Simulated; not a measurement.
# Ba4Ti4Se4O4, PBE +U: a self-consistent calculation at fixed positions

Program: an electronic-structure code (development build), plane waves with its own PAW datasets. The cell is a known structure type with other elements put in, at an estimated volume. It was generated, and needn't be a real material.

## Input

Lengths are in Å, energies in eV and positions fractional. Keys for the starting density, mixing and convergence are left out.

```yaml
crystal:
  lattice:
    - [8.04436597, 0.0, 0.0]
    - [2.01109149, -6.52484149, 0.0]
    - [0.0, 0.0, -6.21058226]
  atoms:
    - { symbol: Ba, position: [0.196025, 0.2159, 0.75] }
    - { symbol: Ba, position: [0.696025, 0.2159, 0.75] }
    - { symbol: Ba, position: [0.303975, 0.7841, 0.25] }
    - { symbol: Ba, position: [0.803975, 0.7841, 0.25] }
    - { symbol: Ti, position: [0.04889, 0.80444, 0.75] }
    - { symbol: Ti, position: [0.54889, 0.80444, 0.75] }
    - { symbol: Ti, position: [0.45111, 0.19556, 0.25] }
    - { symbol: Ti, position: [0.95111, 0.19556, 0.25] }
    - { symbol: Se, position: [0.34697, 0.61212, 0.75] }
    - { symbol: Se, position: [0.84697, 0.61212, 0.75] }
    - { symbol: Se, position: [0.15303, 0.38788, 0.25] }
    - { symbol: Se, position: [0.65303, 0.38788, 0.25] }
    - { symbol: O, position: [0.0, 0.0, 0.0] }
    - { symbol: O, position: [0.5, 0.0, 0.0] }
    - { symbol: O, position: [0.0, 0.0, 0.5] }
    - { symbol: O, position: [0.5, 0.0, 0.5] }
kpoints:
  mp_grid: { grid: [3, 3, 3], shift: [0.5, 0.0, 0.5] }
magnetization:
  spin_polarized: true
scf:
  occupations: { method: fermi_dirac }
hamiltonian:
  pseudopotentials: { kind: paw }
  xc: pbe
  hubbard:
    projectors: all-electron-ortho-atomic
    sites: [{ species: Ti, l: d, u_eff: 2.12 }]
basis:
  ecutwfc: 420
```

## Result

- Free energy: -57955.2911 eV per cell, -3622.2057 eV per atom (its zero depends on the PAW datasets)
- Energy extrapolated to zero smearing: -57955.2297 eV per cell
- Valence electrons: 176
- k-points at the start of the run: 10
- Spin: collinear
- Total spin moment of the cell: about 7.9 μB

Electrons near each atom are the smooth valence density's integral over a sphere (radii in Å: Ba 1.40, Ti 1.40, Se 1.40, O 0.95). The spheres may overlap, only waves up to 11 Å⁻¹ are summed, and the values aren't ionic charges. The spin moments are the program's own, from other spheres that don't overlap.

| Atom | Electrons | Spin moment, μB |
|---|---|---|
| Ba 1 | 7.41 | 0.06 |
| Ba 2 | 7.41 | 0.06 |
| Ba 3 | 7.41 | 0.06 |
| Ba 4 | 7.41 | 0.06 |
| Ti 5 | 11.38 | 1.04 |
| Ti 6 | 11.38 | 1.04 |
| Ti 7 | 11.38 | 1.04 |
| Ti 8 | 11.38 | 1.04 |
| Se 9 | 15.32 | -0.03 |
| Se 10 | 15.32 | -0.03 |
| Se 11 | 15.32 | -0.03 |
| Se 12 | 15.32 | -0.03 |
| O 13 | 5.67 | -0.04 |
| O 14 | 5.67 | -0.04 |
| O 15 | 5.67 | -0.04 |
| O 16 | 5.67 | -0.04 |

Long-wave Fourier components of the smooth valence density, as its integral over the cell times exp(-iG·r), in electrons:

| h k l | d, Å | Re | Im |
|---|---|---|---|
| 0 1 0 | 6.525 | -1.32 | 0.00 |
| 0 1 1 | 4.498 | -46.8 | 0.00 |
| 0 1 -1 | 4.498 | 46.8 | 0.00 |
| 2 0 0 | 3.844 | 15.7 | 0.00 |
| 2 1 0 | 3.844 | 15.7 | 0.00 |
| 2 0 1 | 3.268 | -15.4 | 0.00 |
| 2 0 -1 | 3.268 | 15.4 | 0.00 |
| 2 1 1 | 3.268 | 15.4 | 0.00 |
| 2 1 -1 | 3.268 | -15.4 | 0.00 |
| 0 2 0 | 3.262 | -12.2 | 0.00 |
| 0 0 2 | 3.105 | -71.2 | 0.00 |
| 2 -1 0 | 2.953 | 54.0 | 0.00 |
| 2 2 0 | 2.953 | 54.0 | 0.00 |
| 0 2 1 | 2.888 | 29.5 | 0.00 |

This state isn't known to be the ground state.
